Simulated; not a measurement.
# O7GdNb2Li2, r2SCAN: a self-consistent calculation at fixed positions

Program: an electronic-structure code (development build), plane waves with its own PAW datasets. The cell is a known structure type with other elements put in, then strained and with its atoms displaced. It was generated, and needn't be a real material.

## Input

Lengths are in Å, energies in eV and positions fractional. Keys for the starting density, mixing and convergence are left out.

```yaml
crystal:
  lattice:
    - [-2.768176, 2.763438, 0.010888]
    - [2.737551, 0.004427, 8.922663]
    - [2.777764, 2.773014, -0.011113]
  atoms:
    - { symbol: O, position: [0.278385, 0.569121, 0.72513] }
    - { symbol: O, position: [0.703274, 0.432147, 0.279257] }
    - { symbol: Gd, position: [0.00469, 0.00221, 0.006992] }
    - { symbol: O, position: [0.492357, 0.006222, 0.490224] }
    - { symbol: Nb, position: [0.372415, 0.770738, 0.623793] }
    - { symbol: Nb, position: [0.617204, 0.226847, 0.392646] }
    - { symbol: Li, position: [0.238116, 0.496495, 0.243114] }
    - { symbol: Li, position: [0.747419, 0.494839, 0.748551] }
    - { symbol: O, position: [0.106545, 0.209474, 0.401364] }
    - { symbol: O, position: [0.400338, 0.786453, 0.100141] }
    - { symbol: O, position: [0.90169, 0.789145, 0.613138] }
    - { symbol: O, position: [0.610863, 0.212499, 0.888839] }
kpoints:
  mp_grid: { grid: [5, 2, 5], shift: [0.0, 0.5, 0.0] }
magnetization:
  spin_polarized: false
scf:
  occupations: { method: fermi_dirac }
  lower_state_search: standard
hamiltonian:
  pseudopotentials: { kind: paw }
  xc: r2scan
basis:
  ecutwfc: 500
```

## Result

- Free energy: -22872.5230 eV per cell, -1906.0436 eV per atom (its zero depends on the PAW datasets)
- Energy extrapolated to zero smearing: -22872.4704 eV per cell
- Valence electrons: 92
- k-points at the start of the run: 25
- Spin: not polarised

Electrons near each atom are the smooth valence density's integral over a sphere (radii in Å: O 0.95, Gd 1.40, Nb 1.40, Li 1.40). The spheres may overlap, only waves up to 11 Å⁻¹ are summed, and the values aren't ionic charges.

| Atom | Electrons |
|---|---|
| O 1 | 5.84 |
| O 2 | 5.83 |
| Gd 3 | 15.76 |
| O 4 | 5.83 |
| Nb 5 | 12.47 |
| Nb 6 | 12.48 |
| Li 7 | 3.25 |
| Li 8 | 3.23 |
| O 9 | 5.85 |
| O 10 | 5.84 |
| O 11 | 5.85 |
| O 12 | 5.84 |

Long-wave Fourier components of the smooth valence density, as its integral over the cell times exp(-iG·r), in electrons:

| h k l | d, Å | Re | Im |
|---|---|---|---|
| 0 1 0 | 8.934 | 15.1 | -0.53 |
| 0 2 0 | 4.467 | -6.10 | -1.03 |
| 0 0 1 | 3.838 | -6.54 | 0.42 |
| 0 1 1 | 3.829 | -7.95 | 0.43 |
| 1 0 0 | 3.825 | -6.57 | -1.05 |
| 1 -1 0 | 3.817 | -7.64 | -1.06 |
| 0 1 -1 | 3.286 | 19.8 | 1.68 |
| 1 1 0 | 3.278 | 21.2 | 0.06 |
| 0 2 1 | 3.269 | 20.1 | -1.48 |
| 1 -2 0 | 3.261 | 19.7 | -0.15 |
| 0 3 0 | 2.978 | -8.45 | -1.52 |
| 1 -1 -1 | 2.773 | 14.2 | 2.54 |
| 1 0 1 | 2.768 | 14.2 | 0.26 |
| 1 0 -1 | 2.654 | 6.15 | -0.22 |

This state isn't known to be the ground state.
